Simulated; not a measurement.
# SbRb2O6Nd, PBE: a self-consistent calculation at fixed positions

Program: an electronic-structure code (development build), plane waves with its own PAW datasets. The cell is a known structure type with other elements put in, then strained and with its atoms displaced. It was generated, and needn't be a real material.

## Input

Lengths are in Å, energies in eV and positions fractional. Keys for the starting density, mixing and convergence are left out.

```yaml
crystal:
  lattice:
    - [-0.012663, 4.55678, 4.509463]
    - [4.410778, 0.12325, 4.37355]
    - [4.529794, 4.539883, 0.004234]
  atoms:
    - { symbol: Sb, position: [0.996121, 0.00237, 0.995512] }
    - { symbol: Rb, position: [0.252504, 0.253663, 0.247644] }
    - { symbol: Rb, position: [0.752988, 0.746333, 0.749522] }
    - { symbol: O, position: [0.770746, 0.234931, 0.23452] }
    - { symbol: O, position: [0.238063, 0.76067, 0.234399] }
    - { symbol: O, position: [0.239373, 0.761528, 0.764439] }
    - { symbol: O, position: [0.761062, 0.235919, 0.765072] }
    - { symbol: O, position: [0.238238, 0.241321, 0.757148] }
    - { symbol: O, position: [0.759398, 0.773026, 0.230498] }
    - { symbol: Nd, position: [0.494789, 0.506662, 0.496173] }
kpoints:
  mp_grid: { grid: [4, 4, 4], shift: [0.0, 0.0, 0.5] }
magnetization:
  spin_polarized: false
scf:
  occupations: { method: fermi_dirac }
  lower_state_search: "off"
hamiltonian:
  pseudopotentials: { kind: paw }
  xc: pbe
basis:
  ecutwfc: 420
```

## Result

- Free energy: -23756.7619 eV per cell, -2375.6762 eV per atom (its zero depends on the PAW datasets)
- Energy extrapolated to zero smearing: -23756.5654 eV per cell
- Valence electrons: 83
- k-points at the start of the run: 32
- Spin: not polarised

Electrons near each atom are the smooth valence density's integral over a sphere (radii in Å: Sb 1.40, Rb 1.40, O 0.95, Nd 1.40). The spheres may overlap, only waves up to 11 Å⁻¹ are summed, and the values aren't ionic charges.

| Atom | Electrons |
|---|---|
| Sb 1 | 13.21 |
| Rb 2 | 7.47 |
| Rb 3 | 7.47 |
| O 4 | 5.54 |
| O 5 | 5.53 |
| O 6 | 5.55 |
| O 7 | 5.55 |
| O 8 | 5.54 |
| O 9 | 5.56 |
| Nd 10 | 11.44 |

Long-wave Fourier components of the smooth valence density, as its integral over the cell times exp(-iG·r), in electrons:

| h k l | d, Å | Re | Im |
|---|---|---|---|
| 1 0 0 | 5.222 | 4.25 | -0.06 |
| 1 1 1 | 5.201 | 4.59 | 0.30 |
| 0 0 1 | 5.194 | 4.72 | 0.13 |
| 0 1 0 | 5.013 | 4.20 | 0.21 |
| 1 0 1 | 4.484 | 19.1 | 1.37 |
| 0 1 1 | 4.474 | 19.1 | -0.22 |
| 1 1 0 | 4.436 | 19.1 | 0.56 |
| 1 1 2 | 3.207 | 16.0 | 1.24 |
| 2 1 1 | 3.205 | 15.9 | -0.02 |
| 1 0 -1 | 3.199 | 15.9 | 0.42 |
| 1 -1 0 | 3.129 | 15.5 | 1.67 |
| 0 1 -1 | 3.104 | 15.4 | -0.16 |
| 1 2 1 | 3.104 | 15.4 | 0.65 |
| 2 1 2 | 2.736 | 1.30 | 0.28 |

This state isn't known to be the ground state.
